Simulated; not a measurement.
# Cs2I2Bi2F2, PBE: a self-consistent calculation at fixed positions

Program: an electronic-structure code (development build), plane waves with its own PAW datasets. The cell is a known structure type with other elements put in, then strained and with its atoms displaced. It was generated, and needn't be a real material.

## Input

Lengths are in Å, energies in eV and positions fractional. Keys for the starting density, mixing and convergence are left out.

```yaml
crystal:
  lattice:
    - [4.76087, -0.043325, 0.053334]
    - [2.450659, -7.479623, 0.173582]
    - [-0.084324, 0.143306, -7.42288]
  atoms:
    - { symbol: Cs, position: [0.396318, 0.20902, 0.27453] }
    - { symbol: Cs, position: [0.646379, 0.797514, 0.735622] }
    - { symbol: I, position: [0.309416, 0.42727, 0.742623] }
    - { symbol: I, position: [0.661618, 0.617515, 0.236705] }
    - { symbol: Bi, position: [0.922863, 0.246801, 0.784214] }
    - { symbol: Bi, position: [0.08066, 0.746439, 0.25537] }
    - { symbol: F, position: [0.016794, 0.986071, 0.476497] }
    - { symbol: F, position: [0.020497, 0.013436, 0.999537] }
kpoints:
  mp_grid: { grid: [4, 3, 3], shift: [0.5, 0.5, 0.0] }
magnetization:
  spin_polarized: false
scf:
  occupations: { method: gaussian, width: 0.0427 }
  lower_state_search: "off"
hamiltonian:
  pseudopotentials: { kind: paw }
  xc: pbe
basis:
  ecutwfc: 420
```

## Result

- Free energy: -52776.9561 eV per cell, -6597.1195 eV per atom (its zero depends on the PAW datasets)
- Energy extrapolated to zero smearing: -52776.9551 eV per cell
- Valence electrons: 96
- k-points at the start of the run: 18
- Spin: not polarised

Electrons near each atom are the smooth valence density's integral over a sphere (radii in Å: Cs 1.40, I 1.40, Bi 1.40, F 0.96). The spheres may overlap, only waves up to 11 Å⁻¹ are summed, and the values aren't ionic charges.

| Atom | Electrons |
|---|---|
| Cs 1 | 6.68 |
| Cs 2 | 6.69 |
| I 3 | 15.20 |
| I 4 | 15.35 |
| Bi 5 | 12.87 |
| Bi 6 | 13.03 |
| F 7 | 6.63 |
| F 8 | 6.62 |

Long-wave Fourier components of the smooth valence density, as its integral over the cell times exp(-iG·r), in electrons:

| h k l | d, Å | Re | Im |
|---|---|---|---|
| 0 1 0 | 7.453 | -7.68 | 3.48 |
| 0 0 1 | 7.417 | 1.25 | -1.16 |
| 0 1 -1 | 5.362 | -28.3 | -0.10 |
| 0 1 1 | 5.159 | 26.8 | -5.00 |
| 1 1 0 | 4.558 | 10.6 | 0.20 |
| 1 0 0 | 4.511 | 13.0 | -1.78 |
| 1 1 -1 | 3.941 | 3.99 | -4.96 |
| 1 0 -1 | 3.870 | -3.84 | 0.74 |
| 1 0 1 | 3.838 | 8.06 | 4.34 |
| 1 1 1 | 3.827 | -0.94 | -5.53 |
| 0 2 0 | 3.726 | -6.07 | -2.87 |
| 0 0 2 | 3.709 | -37.8 | 3.84 |
| 1 2 0 | 3.468 | 12.1 | -5.00 |
| 1 -1 0 | 3.407 | 25.7 | 2.92 |

This state isn't known to be the ground state.
